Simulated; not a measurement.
# Co2F4H2, r2SCAN: a self-consistent calculation at fixed positions

Program: an electronic-structure code (development build), plane waves with its own PAW datasets. The cell is a known structure type with other elements put in, at an estimated volume. It was generated, and needn't be a real material.

## Input

Lengths are in Å, energies in eV and positions fractional. Keys for the starting density, mixing and convergence are left out.

```yaml
crystal:
  lattice:
    - [-4.02686907, 0.0, 0.0]
    - [0.0, 0.0, 3.18403555]
    - [0.0, 6.45131423, 1.59201777]
  atoms:
    - { symbol: Co, position: [0.75, 0.19, 0.62], spin: 3.0 }
    - { symbol: Co, position: [0.25, 0.81, 0.38], spin: 3.0 }
    - { symbol: F, position: [0.75, 0.81, 0.38], spin: 0.0 }
    - { symbol: F, position: [0.25, 0.19, 0.62], spin: 0.0 }
    - { symbol: F, position: [0.75, 0.577, 0.846], spin: 0.0 }
    - { symbol: F, position: [0.25, 0.423, 0.154], spin: 0.0 }
    - { symbol: H, position: [0.0, 0.0, 0.0], spin: 0.0 }
    - { symbol: H, position: [0.5, 0.0, 0.0], spin: 0.0 }
kpoints:
  mp_grid: { grid: [5, 6, 3], shift: [0.0, 0.5, 0.0] }
magnetization:
  spin_polarized: true
scf:
  occupations: { method: fermi_dirac }
hamiltonian:
  pseudopotentials: { kind: paw }
  xc: r2scan
basis:
  ecutwfc: 500
```

## Result

- Free energy: -13528.6749 eV per cell, -1691.0844 eV per atom (its zero depends on the PAW datasets)
- Energy extrapolated to zero smearing: -13528.6301 eV per cell
- Valence electrons: 64
- k-points at the start of the run: 45 (the crystal's symmetry wasn't imposed)
- Spin: collinear
- Total spin moment of the cell: about 5.7 μB

Electrons near each atom are the smooth valence density's integral over a sphere (radii in Å: Co 1.39, F 0.96, H 0.66). The spheres may overlap, only waves up to 11 Å⁻¹ are summed, and the values aren't ionic charges. The spin moments are the program's own, from other spheres that don't overlap.

| Atom | Electrons | Spin moment, μB |
|---|---|---|
| Co 1 | 16.21 | 2.49 |
| Co 2 | 16.21 | 2.49 |
| F 3 | 6.76 | 0.10 |
| F 4 | 6.76 | 0.10 |
| F 5 | 6.66 | 0.09 |
| F 6 | 6.66 | 0.09 |
| H 7 | 0.43 | 0.47 |
| H 8 | 0.43 | -0.49 |

Long-wave Fourier components of the smooth valence density, as its integral over the cell times exp(-iG·r), in electrons:

| h k l | d, Å | Re | Im |
|---|---|---|---|
| 0 0 1 | 6.451 | -22.9 | 0.00 |
| 1 0 1 | 3.416 | -19.7 | 0.00 |
| 1 0 -1 | 3.416 | 19.7 | 0.00 |
| 0 0 2 | 3.226 | -0.54 | 0.00 |
| 0 1 0 | 3.091 | 4.54 | 0.00 |
| 0 1 1 | 3.091 | 4.54 | 0.00 |
| 0 1 -1 | 2.559 | -29.8 | 0.00 |
| 0 1 2 | 2.559 | -29.8 | 0.00 |
| 1 0 2 | 2.518 | 3.74 | 0.00 |
| 1 0 -2 | 2.518 | -3.82 | 0.00 |
| 1 1 0 | 2.452 | 7.33 | 0.00 |
| 1 -1 0 | 2.452 | -7.30 | 0.00 |
| 1 1 1 | 2.452 | -7.30 | 0.00 |
| 1 -1 -1 | 2.452 | 7.33 | 0.00 |

This state isn't known to be the ground state.
